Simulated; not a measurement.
# O10V4Na2, a composed functional: a self-consistent calculation at fixed positions

Program: an electronic-structure code (development build), plane waves with its own PAW datasets. The cell matches entry 1521681 of the Crystallography Open Database, at 0.973 times its volume per atom.

## Input

Lengths are in Å, energies in eV and positions fractional. Keys for the starting density, mixing and convergence are left out.

```yaml
crystal:
  lattice:
    - [11.18304796, 0.0, 0.0]
    - [0.0, 3.58765098, 0.0]
    - [0.0, 0.0, 4.55565292]
  atoms:
    - { symbol: O, position: [0.0, 0.0, 0.983] }
    - { symbol: O, position: [0.5, 0.5, 0.017] }
    - { symbol: O, position: [0.137, 0.0, 0.443] }
    - { symbol: O, position: [0.863, 0.0, 0.443] }
    - { symbol: O, position: [0.637, 0.5, 0.557] }
    - { symbol: O, position: [0.363, 0.5, 0.557] }
    - { symbol: V, position: [0.152, 0.0, 0.113], spin: 2.0 }
    - { symbol: V, position: [0.848, 0.0, 0.113], spin: 2.0 }
    - { symbol: V, position: [0.652, 0.5, 0.887], spin: -2.0 }
    - { symbol: V, position: [0.348, 0.5, 0.887], spin: -2.0 }
    - { symbol: O, position: [0.68, 0.0, 0.007] }
    - { symbol: O, position: [0.32, 0.0, 0.007] }
    - { symbol: O, position: [0.18, 0.5, 0.993] }
    - { symbol: O, position: [0.82, 0.5, 0.993] }
    - { symbol: Na, position: [0.5, 0.0, 0.344] }
    - { symbol: Na, position: [0.0, 0.5, 0.656] }
kpoints:
  mp_grid: { grid: [2, 5, 4], shift: [0.5, 0.0, 0.0] }
magnetization:
  spin_polarized: true
scf:
  occupations: { method: fermi_dirac }
hamiltonian:
  pseudopotentials: { kind: paw }
  xc:
    exchange: { pbe: { weight: 1.0, kappa: 1.21, mu: 0.1064 } }
    correlation: { pbe: 1.0 }
basis:
  ecutwfc: 420
```

## Result

- Free energy: -20044.0719 eV per cell, -1252.7545 eV per atom (its zero depends on the PAW datasets)
- Energy extrapolated to zero smearing: -20044.0140 eV per cell
- Valence electrons: 130
- k-points at the start of the run: 9
- Spin: collinear
- Total spin moment of the cell: about -1.4 μB

Electrons near each atom are the smooth valence density's integral over a sphere (radii in Å: O 0.95, V 1.40, Na 1.40). The spheres may overlap, only waves up to 11 Å⁻¹ are summed, and the values aren't ionic charges. The spin moments are the program's own, from other spheres that don't overlap.

| Atom | Electrons | Spin moment, μB |
|---|---|---|
| O 1 | 5.78 | 0.03 |
| O 2 | 5.78 | 0.03 |
| O 3 | 5.86 | 0.02 |
| O 4 | 5.86 | 0.02 |
| O 5 | 5.86 | 0.02 |
| O 6 | 5.86 | 0.02 |
| V 7 | 14.86 | -0.22 |
| V 8 | 14.86 | -0.22 |
| V 9 | 14.86 | -0.22 |
| V 10 | 14.86 | -0.22 |
| O 11 | 5.78 | -0.01 |
| O 12 | 5.78 | -0.01 |
| O 13 | 5.78 | -0.01 |
| O 14 | 5.78 | -0.01 |
| Na 15 | 8.37 | 0.00 |
| Na 16 | 8.37 | 0.00 |

Long-wave Fourier components of the smooth valence density, as its integral over the cell times exp(-iG·r), in electrons:

| h k l | d, Å | Re | Im |
|---|---|---|---|
| 2 0 0 | 5.591 | -5.08 | 0.00 |
| 0 0 1 | 4.556 | 34.8 | 0.00 |
| 1 0 1 | 4.219 | 0.00 | -5.78 |
| 1 0 -1 | 4.219 | 0.00 | 5.78 |
| 2 0 1 | 3.532 | -16.9 | 0.00 |
| 2 0 -1 | 3.532 | -16.9 | 0.00 |
| 1 1 0 | 3.416 | 20.6 | 0.00 |
| 1 -1 0 | 3.416 | 20.6 | 0.00 |
| 3 0 1 | 2.885 | 0.00 | 36.5 |
| 3 0 -1 | 2.885 | 0.00 | -36.5 |
| 0 1 1 | 2.819 | 0.00 | -37.3 |
| 0 1 -1 | 2.819 | 0.00 | 37.3 |
| 4 0 0 | 2.796 | -22.1 | 0.00 |
| 1 1 1 | 2.733 | 11.5 | 0.00 |

This state isn't known to be the ground state.
